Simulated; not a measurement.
# Na2O6Fe4, PBE +U: a self-consistent calculation at fixed positions

Program: an electronic-structure code (development build), plane waves with its own PAW datasets. The cell matches entry 1529899 of the Crystallography Open Database, at 0.966 times its volume per atom.

## Input

Lengths are in Å, energies in eV and positions fractional. Keys for the starting density, mixing and convergence are left out.

```yaml
crystal:
  lattice:
    - [3.01149704, 0.0, 0.0]
    - [-1.50574852, 2.60803353, 0.0]
    - [0.0, 0.0, 15.37474499]
  atoms:
    - { symbol: Na, position: [0.0, 0.0, 0.25] }
    - { symbol: Na, position: [0.0, 0.0, 0.75] }
    - { symbol: O, position: [0.33333, 0.66667, 0.3325] }
    - { symbol: O, position: [0.33333, 0.66667, 0.8325] }
    - { symbol: O, position: [0.66667, 0.33333, 0.1675] }
    - { symbol: O, position: [0.66667, 0.33333, 0.6675] }
    - { symbol: O, position: [0.0, 0.0, 0.0] }
    - { symbol: O, position: [0.0, 0.0, 0.5] }
    - { symbol: Fe, position: [0.33333, 0.66667, 0.08235], spin: 4.0 }
    - { symbol: Fe, position: [0.33333, 0.66667, 0.58235], spin: -4.0 }
    - { symbol: Fe, position: [0.66667, 0.33333, 0.41765], spin: 4.0 }
    - { symbol: Fe, position: [0.66667, 0.33333, 0.91765], spin: -4.0 }
kpoints:
  mp_grid: { grid: [7, 7, 2], shift: [0.0, 0.0, 0.0] }
magnetization:
  spin_polarized: true
scf:
  occupations: { method: fermi_dirac }
hamiltonian:
  pseudopotentials: { kind: paw }
  xc: pbe
  hubbard:
    projectors: all-electron-ortho-atomic
    sites: [{ species: Fe, l: d, u: 3.94, j: 0.97 }]
basis:
  ecutwfc: 420
```

## Result

- Free energy: -24291.9847 eV per cell, -2024.3321 eV per atom (its zero depends on the PAW datasets)
- Energy extrapolated to zero smearing: -24291.9307 eV per cell
- Valence electrons: 118
- k-points at the start of the run: 50 (the crystal's symmetry wasn't imposed)
- Spin: collinear
- Total spin moment of the cell: about 0.0 μB

Electrons near each atom are the smooth valence density's integral over a sphere (radii in Å: Na 1.40, O 0.95, Fe 1.40). The spheres may overlap, only waves up to 11 Å⁻¹ are summed, and the values aren't ionic charges. The spin moments are the program's own, from other spheres that don't overlap.

| Atom | Electrons | Spin moment, μB |
|---|---|---|
| Na 1 | 9.04 | 0.01 |
| Na 2 | 9.04 | -0.01 |
| O 3 | 5.64 | 0.34 |
| O 4 | 5.64 | -0.34 |
| O 5 | 5.64 | 0.34 |
| O 6 | 5.64 | -0.34 |
| O 7 | 5.72 | 0.00 |
| O 8 | 5.72 | 0.00 |
| Fe 9 | 15.35 | 3.65 |
| Fe 10 | 15.35 | -3.65 |
| Fe 11 | 15.35 | 3.65 |
| Fe 12 | 15.35 | -3.65 |

Long-wave Fourier components of the smooth valence density, as its integral over the cell times exp(-iG·r), in electrons:

| h k l | d, Å | Re | Im |
|---|---|---|---|
| 0 0 2 | 7.687 | 13.1 | 0.00 |
| 0 0 4 | 3.844 | -9.30 | 0.00 |
| 0 1 0 | 2.608 | -8.17 | -0.01 |
| 1 0 0 | 2.608 | -8.17 | -0.02 |
| 1 -1 0 | 2.608 | -8.17 | -0.01 |
| 0 1 1 | 2.571 | 0.00 | 0.04 |
| 1 -1 1 | 2.571 | 0.00 | -0.04 |
| 0 0 6 | 2.562 | -29.3 | 0.00 |
| 0 1 2 | 2.470 | 7.36 | -0.06 |
| 0 1 -2 | 2.470 | -29.0 | 0.00 |
| 1 0 2 | 2.470 | -29.0 | -0.01 |
| 1 0 -2 | 2.470 | 7.40 | -0.13 |
| 1 -1 2 | 2.470 | 7.36 | -0.06 |
| 1 -1 -2 | 2.470 | -29.0 | 0.00 |

This state isn't known to be the ground state.
